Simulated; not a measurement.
# W2Se3S, r2SCAN: a self-consistent calculation at fixed positions

Program: an electronic-structure code (development build), plane waves with its own PAW datasets. The cell is a crystal's, with a point defect. It was generated, and needn't be a real material.

## Input

Lengths are in Å, energies in eV and positions fractional. Keys for the starting density, mixing and convergence are left out.

```yaml
crystal:
  lattice:
    - [3.430872, -0.054991, 0.014068]
    - [-1.763059, 2.907985, 0.036119]
    - [0.055552, 0.196766, 12.745064]
  atoms:
    - { symbol: W, position: [0.40222, 0.73488, 0.226473] }
    - { symbol: W, position: [0.751244, 0.353499, 0.743905] }
    - { symbol: Se, position: [0.383851, 0.801406, 0.629413] }
    - { symbol: Se, position: [0.706813, 0.416527, 0.116994] }
    - { symbol: S, position: [0.282044, 0.573216, 0.862191] }
    - { symbol: Se, position: [0.577875, 0.319624, 0.361395] }
kpoints:
  mp_grid: { grid: [6, 6, 2], shift: [0.5, 0.0, 0.0] }
magnetization:
  spin_polarized: false
scf:
  occupations: { method: fermi_dirac, width: 0.0536 }
  lower_state_search: "off"
hamiltonian:
  pseudopotentials: { kind: paw }
  xc: r2scan
basis:
  ecutwfc: 500
```

## Result

- Free energy: -38135.3135 eV per cell, -6355.8856 eV per atom (its zero depends on the PAW datasets)
- Energy extrapolated to zero smearing: -38135.3116 eV per cell
- Valence electrons: 82
- k-points at the start of the run: 36
- Spin: not polarised

Electrons near each atom are the smooth valence density's integral over a sphere (radii in Å: W 1.40, Se 1.40, S 1.32). The spheres may overlap, only waves up to 11 Å⁻¹ are summed, and the values aren't ionic charges.

| Atom | Electrons |
|---|---|
| W 1 | 12.70 |
| W 2 | 12.86 |
| Se 3 | 15.59 |
| Se 4 | 15.52 |
| S 5 | 5.54 |
| Se 6 | 15.17 |

Long-wave Fourier components of the smooth valence density, as its integral over the cell times exp(-iG·r), in electrons:

| h k l | d, Å | Re | Im |
|---|---|---|---|
| 0 0 1 | 12.740 | -4.02 | -6.56 |
| 0 0 2 | 6.370 | -25.8 | -14.0 |
| 0 0 3 | 4.247 | 6.92 | -7.41 |
| 0 0 4 | 3.185 | -21.4 | -0.13 |
| 1 -1 0 | 2.990 | -23.0 | -11.5 |
| 1 -1 -1 | 2.916 | 14.5 | 5.42 |
| 1 -1 1 | 2.905 | -6.42 | -9.08 |
| 1 0 0 | 2.905 | -26.5 | 8.77 |
| 0 1 0 | 2.878 | -17.4 | -2.34 |
| 1 0 1 | 2.846 | 14.8 | 15.4 |
| 0 1 1 | 2.826 | -14.1 | 4.05 |
| 1 0 -1 | 2.818 | 1.42 | -1.75 |
| 0 1 -1 | 2.789 | -0.72 | -9.51 |
| 1 -1 -2 | 2.715 | 4.16 | -13.1 |

This state isn't known to be the ground state.
